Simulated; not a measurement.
# K4Ge2As4, a composed functional: a self-consistent calculation at fixed positions

Program: an electronic-structure code (development build), plane waves with its own PAW datasets. The cell is a known structure type with other elements put in, at an estimated volume, with no exact symmetry. It was generated, and needn't be a real material.

## Input

Lengths are in Å, energies in eV and positions fractional. Keys for the starting density, mixing and convergence are left out.

```yaml
crystal:
  lattice:
    - [-0.13198237, 0.04126576, 6.3381053]
    - [6.50693813, -3.52300514, 3.01294973]
    - [6.57149519, 3.39548326, -3.28086495]
  atoms:
    - { symbol: K, position: [0.343267, 0.018936, 0.699656] }
    - { symbol: K, position: [0.667729, 0.98349, 0.318703] }
    - { symbol: K, position: [0.160382, 0.686849, 0.021413] }
    - { symbol: K, position: [0.832916, 0.302502, 0.974689] }
    - { symbol: Ge, position: [0.245615, 0.514217, 0.493794] }
    - { symbol: Ge, position: [0.75181, 0.487646, 0.498849] }
    - { symbol: As, position: [0.340503, 0.77208, 0.43851] }
    - { symbol: As, position: [0.689812, 0.214605, 0.577545] }
    - { symbol: As, position: [0.180632, 0.433199, 0.780592] }
    - { symbol: As, position: [0.837677, 0.558502, 0.235549] }
kpoints:
  mp_grid: { grid: [4, 3, 3], shift: [0.0, 0.5, 0.0] }
magnetization:
  spin_polarized: false
scf:
  occupations: { method: gaussian, width: 0.0402 }
  lower_state_search: "off"
hamiltonian:
  pseudopotentials: { kind: paw }
  xc: { exchange: r2scan, correlation: pbe }
basis:
  ecutwfc: 500
```

## Result

- Free energy: -34236.1868 eV per cell, -3423.6187 eV per atom (its zero depends on the PAW datasets)
- Energy extrapolated to zero smearing: -34236.1868 eV per cell
- Valence electrons: 124
- k-points at the start of the run: 19
- Spin: not polarised

Electrons near each atom are the smooth valence density's integral over a sphere (radii in Å: K 1.40, Ge 1.40, As 1.40). The spheres may overlap, only waves up to 11 Å⁻¹ are summed, and the values aren't ionic charges.

| Atom | Electrons |
|---|---|
| K 1 | 7.82 |
| K 2 | 7.83 |
| K 3 | 7.84 |
| K 4 | 7.84 |
| Ge 5 | 13.20 |
| Ge 6 | 13.23 |
| As 7 | 14.24 |
| As 8 | 14.24 |
| As 9 | 14.18 |
| As 10 | 14.26 |

Long-wave Fourier components of the smooth valence density, as its integral over the cell times exp(-iG·r), in electrons:

| h k l | d, Å | Re | Im |
|---|---|---|---|
| 0 1 1 | 6.534 | 31.9 | 0.29 |
| 0 1 0 | 6.191 | -35.6 | -0.63 |
| 0 0 1 | 6.094 | -36.4 | 0.99 |
| 1 0 -1 | 5.794 | -0.03 | -0.93 |
| 1 1 0 | 5.610 | 2.07 | 0.40 |
| 1 0 0 | 4.713 | 0.80 | 0.80 |
| 1 1 -1 | 4.655 | -0.65 | 0.48 |
| 1 -1 -1 | 3.904 | 22.3 | -2.27 |
| 1 0 -2 | 3.823 | -18.8 | 0.11 |
| 1 2 0 | 3.761 | 16.5 | -0.91 |
| 1 1 1 | 3.746 | -20.3 | 3.13 |
| 0 2 1 | 3.724 | -23.5 | -0.15 |
| 0 1 2 | 3.661 | -23.1 | -0.61 |
| 1 -1 -2 | 3.660 | -1.51 | 1.88 |

This state isn't known to be the ground state.
